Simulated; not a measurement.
# Os4Si4La2, r2SCAN: a self-consistent calculation at fixed positions

Program: an electronic-structure code (development build), plane waves with its own PAW datasets. The cell is strained, with displaced atoms. It was generated, and needn't be a real material.

## Input

Lengths are in Å, energies in eV and positions fractional. Keys for the starting density, mixing and convergence are left out.

```yaml
crystal:
  lattice:
    - [-2.125106, 2.123929, 5.081701]
    - [4.274943, -0.013139, 0.015807]
    - [2.098828, 6.346151, -5.081969]
  atoms:
    - { symbol: Os, position: [0.151773, 0.246487, 0.660437] }
    - { symbol: Os, position: [0.629697, 0.278323, 0.109] }
    - { symbol: Os, position: [0.394796, 0.725862, 0.881675] }
    - { symbol: Os, position: [0.864681, 0.707913, 0.38197] }
    - { symbol: Si, position: [0.063975, 0.310035, 0.35862] }
    - { symbol: Si, position: [0.591815, 0.380482, 0.850429] }
    - { symbol: Si, position: [0.446756, 0.720823, 0.19342] }
    - { symbol: Si, position: [0.970019, 0.622818, 0.709715] }
    - { symbol: La, position: [0.009472, 0.041114, 0.983028] }
    - { symbol: La, position: [0.510773, 0.008724, 0.500963] }
kpoints:
  mp_grid: { grid: [4, 5, 3], shift: [0.0, 0.5, 0.0] }
magnetization:
  spin_polarized: false
scf:
  occupations: { method: fermi_dirac }
  lower_state_search: "off"
hamiltonian:
  pseudopotentials: { kind: paw }
  xc: r2scan
basis:
  ecutwfc: 500
```

## Result

- Free energy: -60680.5927 eV per cell, -6068.0593 eV per atom (its zero depends on the PAW datasets)
- Energy extrapolated to zero smearing: -60680.4976 eV per cell
- Valence electrons: 102
- k-points at the start of the run: 31
- Spin: not polarised

Electrons near each atom are the smooth valence density's integral over a sphere (radii in Å: Os 1.40, Si 1.40, La 1.40). The spheres may overlap, only waves up to 11 Å⁻¹ are summed, and the values aren't ionic charges.

| Atom | Electrons |
|---|---|
| Os 1 | 15.10 |
| Os 2 | 15.26 |
| Os 3 | 15.15 |
| Os 4 | 14.95 |
| Si 5 | 3.74 |
| Si 6 | 4.57 |
| Si 7 | 3.79 |
| Si 8 | 3.92 |
| La 9 | 8.29 |
| La 10 | 8.20 |

Long-wave Fourier components of the smooth valence density, as its integral over the cell times exp(-iG·r), in electrons:

| h k l | d, Å | Re | Im |
|---|---|---|---|
| 0 0 1 | 7.820 | 3.69 | 4.41 |
| 1 0 0 | 5.296 | -2.80 | 0.80 |
| 1 0 -1 | 5.090 | -38.4 | -1.15 |
| 0 1 0 | 3.952 | 1.19 | -2.08 |
| 1 -1 -1 | 3.931 | 11.1 | -0.75 |
| 0 0 2 | 3.910 | 6.81 | 3.99 |
| 1 0 1 | 3.910 | 8.01 | 0.80 |
| 1 -1 0 | 3.756 | 2.39 | -0.74 |
| 0 1 1 | 3.746 | 1.51 | -1.55 |
| 1 0 -2 | 3.670 | -2.46 | 3.84 |
| 0 1 -1 | 3.342 | -3.36 | -4.05 |
| 1 -1 -2 | 3.311 | -0.98 | -4.01 |
| 1 -1 1 | 3.018 | -23.4 | 6.65 |
| 0 1 2 | 2.999 | -23.8 | -1.02 |

This state isn't known to be the ground state.
